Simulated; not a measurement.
# NdO6Ba2Re, a composed functional: a self-consistent calculation at fixed positions

Program: an electronic-structure code (development build), plane waves with its own PAW datasets. The cell is a known structure type with other elements put in, at an estimated volume. It was generated, and needn't be a real material.

## Input

Lengths are in Å, energies in eV and positions fractional. Keys for the starting density, mixing and convergence are left out.

```yaml
crystal:
  lattice:
    - [0.0, 4.188953, 4.188953]
    - [4.188953, 0.0, 4.188953]
    - [4.188953, 4.188953, 0.0]
  atoms:
    - { symbol: Nd, position: [0.5, 0.5, 0.5] }
    - { symbol: O, position: [0.75, 0.25, 0.25] }
    - { symbol: O, position: [0.25, 0.75, 0.25] }
    - { symbol: O, position: [0.25, 0.75, 0.75] }
    - { symbol: O, position: [0.75, 0.25, 0.75] }
    - { symbol: O, position: [0.25, 0.25, 0.75] }
    - { symbol: O, position: [0.75, 0.75, 0.25] }
    - { symbol: Ba, position: [0.25, 0.25, 0.25] }
    - { symbol: Ba, position: [0.75, 0.75, 0.75] }
    - { symbol: Re, position: [0.0, 0.0, 0.0] }
kpoints:
  mp_grid: { grid: [4, 4, 4], shift: [0.0, 0.0, 0.0] }
magnetization:
  spin_polarized: false
scf:
  occupations: { method: fermi_dirac }
  lower_state_search: standard
hamiltonian:
  pseudopotentials: { kind: paw }
  xc: { exchange: r2scan, correlation: pbe }
basis:
  ecutwfc: 500
```

## Result

- Free energy: -33570.9992 eV per cell, -3357.0999 eV per atom (its zero depends on the PAW datasets)
- Energy extrapolated to zero smearing: -33570.8454 eV per cell
- Valence electrons: 85
- k-points at the start of the run: 8
- Spin: not polarised

Electrons near each atom are the smooth valence density's integral over a sphere (radii in Å: Nd 1.40, O 0.95, Ba 1.40, Re 1.40). The spheres may overlap, only waves up to 11 Å⁻¹ are summed, and the values aren't ionic charges.

| Atom | Electrons |
|---|---|
| Nd 1 | 12.31 |
| O 2 | 5.74 |
| O 3 | 5.74 |
| O 4 | 5.74 |
| O 5 | 5.74 |
| O 6 | 5.74 |
| O 7 | 5.74 |
| Ba 8 | 7.36 |
| Ba 9 | 7.36 |
| Re 10 | 13.64 |

Long-wave Fourier components of the smooth valence density, as its integral over the cell times exp(-iG·r), in electrons:

| h k l | d, Å | Re | Im |
|---|---|---|---|
| 0 0 1 | 4.837 | 1.39 | 0.00 |
| 0 1 0 | 4.837 | 1.39 | 0.00 |
| 1 0 0 | 4.837 | 1.39 | 0.00 |
| 1 1 1 | 4.837 | 1.39 | 0.00 |
| 0 1 1 | 4.189 | 19.3 | 0.00 |
| 1 0 1 | 4.189 | 19.3 | 0.00 |
| 1 1 0 | 4.189 | 19.3 | 0.00 |
| 0 1 -1 | 2.962 | 12.0 | 0.00 |
| 1 0 -1 | 2.962 | 12.0 | 0.00 |
| 1 1 2 | 2.962 | 12.0 | 0.00 |
| 1 2 1 | 2.962 | 12.0 | 0.00 |
| 1 -1 0 | 2.962 | 12.0 | 0.00 |
| 2 1 1 | 2.962 | 12.0 | 0.00 |
| 0 1 2 | 2.526 | 1.59 | 0.00 |

This state isn't known to be the ground state.
